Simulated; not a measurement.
# CH4, PBE: a self-consistent calculation at fixed positions

Program: an electronic-structure code (development build), plane waves with its own PAW datasets. The system is an isolated atom, molecule or cluster in a periodic box.

## Input

Lengths are in Å, energies in eV and positions fractional. Keys for the starting density, mixing and convergence are left out.

```yaml
crystal:
  lattice:
    - [13.53207, 0.0, 0.0]
    - [0.0, 13.408708, 0.0]
    - [0.0, 0.0, 13.47589]
  atoms:
    - { symbol: C, position: [0.508338825, 0.520991078, 0.515254151] }
    - { symbol: H, position: [0.505018893, 0.443353257, 0.534090564] }
    - { symbol: H, position: [0.560688466, 0.556646743, 0.558856989] }
    - { symbol: H, position: [0.523907569, 0.528240162, 0.441143011] }
    - { symbol: H, position: [0.439311534, 0.55505886, 0.527990465] }
kpoints:
  mp_grid: { grid: [1, 1, 1], shift: [0.0, 0.0, 0.0] }
magnetization:
  spin_polarized: false
scf:
  occupations: { method: fixed }
  lower_state_search: "off"
hamiltonian:
  pseudopotentials: { kind: paw }
  xc: pbe
basis:
  ecutwfc: 420
```

## Result

- Free energy: -315.5108 eV per cell, -63.1022 eV per atom (its zero depends on the PAW datasets)
- Valence electrons: 8
- k-points at the start of the run: 1
- Spin: not polarised

Electrons near each atom are the smooth valence density's integral over a sphere (radii in Å: C 1.06, H 0.66). The spheres may overlap, only waves up to 11 Å⁻¹ are summed, and the values aren't ionic charges.

| Atom | Electrons |
|---|---|
| C 1 | 4.80 |
| H 2 | 0.89 |
| H 3 | 0.94 |
| H 4 | 0.96 |
| H 5 | 0.92 |

Long-wave Fourier components of the smooth valence density, as its integral over the cell times exp(-iG·r), in electrons:

| h k l | d, Å | Re | Im |
|---|---|---|---|
| 1 0 0 | 13.532 | -7.66 | 0.38 |
| 0 0 1 | 13.476 | -7.63 | 0.75 |
| 0 1 0 | 13.409 | -7.59 | 1.01 |
| 1 0 1 | 9.549 | 7.27 | -1.05 |
| 1 0 -1 | 9.549 | 7.34 | 0.36 |
| 1 1 0 | 9.525 | 7.22 | -1.31 |
| 1 -1 0 | 9.525 | 7.31 | 0.58 |
| 0 1 1 | 9.505 | 7.15 | -1.65 |
| 0 1 -1 | 9.505 | 7.33 | -0.26 |
| 1 1 1 | 7.778 | -6.78 | 1.86 |
| 1 1 -1 | 7.778 | -7.01 | 0.59 |
| 1 -1 1 | 7.778 | -7.02 | 0.10 |
| 1 -1 -1 | 7.778 | -6.92 | -1.23 |
| 2 0 0 | 6.766 | 6.72 | -0.70 |

This state isn't known to be the ground state.
